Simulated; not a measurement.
# GdMg3, LDA with spin-orbit coupling: a self-consistent calculation at fixed positions

Program: an electronic-structure code (development build), plane waves with its own PAW datasets. The cell matches entry 1523327 of the Crystallography Open Database, at 0.984 times its volume per atom.

## Input

Lengths are in Å, energies in eV and positions fractional. Keys for the starting density, mixing and convergence are left out.

```yaml
crystal:
  lattice:
    - [0.0, 3.63505555, 3.63505555]
    - [3.63505555, 0.0, 3.63505555]
    - [3.63505555, 3.63505555, 0.0]
  atoms:
    - { symbol: Gd, position: [0.0, 0.0, 0.0], spin: 7, spin_axis: [0.0, 0.70711, 0.70711] }
    - { symbol: Mg, position: [0.5, 0.5, 0.5] }
    - { symbol: Mg, position: [0.25, 0.25, 0.25] }
    - { symbol: Mg, position: [0.75, 0.75, 0.75] }
kpoints:
  mp_grid: { grid: [4, 4, 4], shift: [0.0, 0.0, 0.0] }
magnetization:
  noncollinear: true
  spin_orbit: true
scf:
  occupations: { method: fermi_dirac }
hamiltonian:
  pseudopotentials: { kind: paw_fr }
  xc: lda
basis:
  ecutwfc: 420
```

## Result

- Free energy: -14841.9178 eV per cell, -3710.4794 eV per atom (its zero depends on the PAW datasets)
- Energy extrapolated to zero smearing: -14841.8805 eV per cell
- Valence electrons: 48
- k-points at the start of the run: 18
- Spin: spinor wavefunctions
- Total spin moment of the cell: about (0.0, 4.9, 4.9) μB

Electrons near each atom are the smooth valence density's integral over a sphere (radii in Å: Gd 1.40, Mg 1.40). The spheres may overlap, only waves up to 11 Å⁻¹ are summed, and the values aren't ionic charges. The spin moments are the program's own, under a smooth weight round each atom that overlaps its neighbours', so an atom can show some of a neighbour's spin and they needn't add up to the total.

| Atom | Electrons | Spin moment (x, y, z), μB |
|---|---|---|
| Gd 1 | 15.80 | 0.00, 4.64, 4.64 |
| Mg 2 | 8.92 | 0.00, -0.01, -0.01 |
| Mg 3 | 8.98 | 0.00, 0.00, 0.00 |
| Mg 4 | 8.98 | 0.00, 0.00, 0.00 |

Long-wave Fourier components of the smooth valence density, as its integral over the cell times exp(-iG·r), in electrons:

| h k l | d, Å | Re | Im |
|---|---|---|---|
| 0 0 1 | 4.197 | 4.99 | 0.00 |
| 0 1 0 | 4.197 | 4.99 | 0.00 |
| 1 0 0 | 4.197 | 4.99 | 0.00 |
| 1 1 1 | 4.197 | 4.99 | 0.00 |
| 0 1 1 | 3.635 | 4.30 | 0.00 |
| 1 0 1 | 3.635 | 4.30 | 0.00 |
| 1 1 0 | 3.635 | 4.30 | 0.00 |
| 0 1 -1 | 2.570 | 28.7 | 0.00 |
| 1 0 -1 | 2.570 | 28.7 | 0.00 |
| 1 1 2 | 2.570 | 28.7 | 0.00 |
| 1 2 1 | 2.570 | 28.7 | 0.00 |
| 1 -1 0 | 2.570 | 28.7 | 0.00 |
| 2 1 1 | 2.570 | 28.7 | 0.00 |
| 0 1 2 | 2.192 | 1.44 | 0.00 |

This state isn't known to be the ground state.
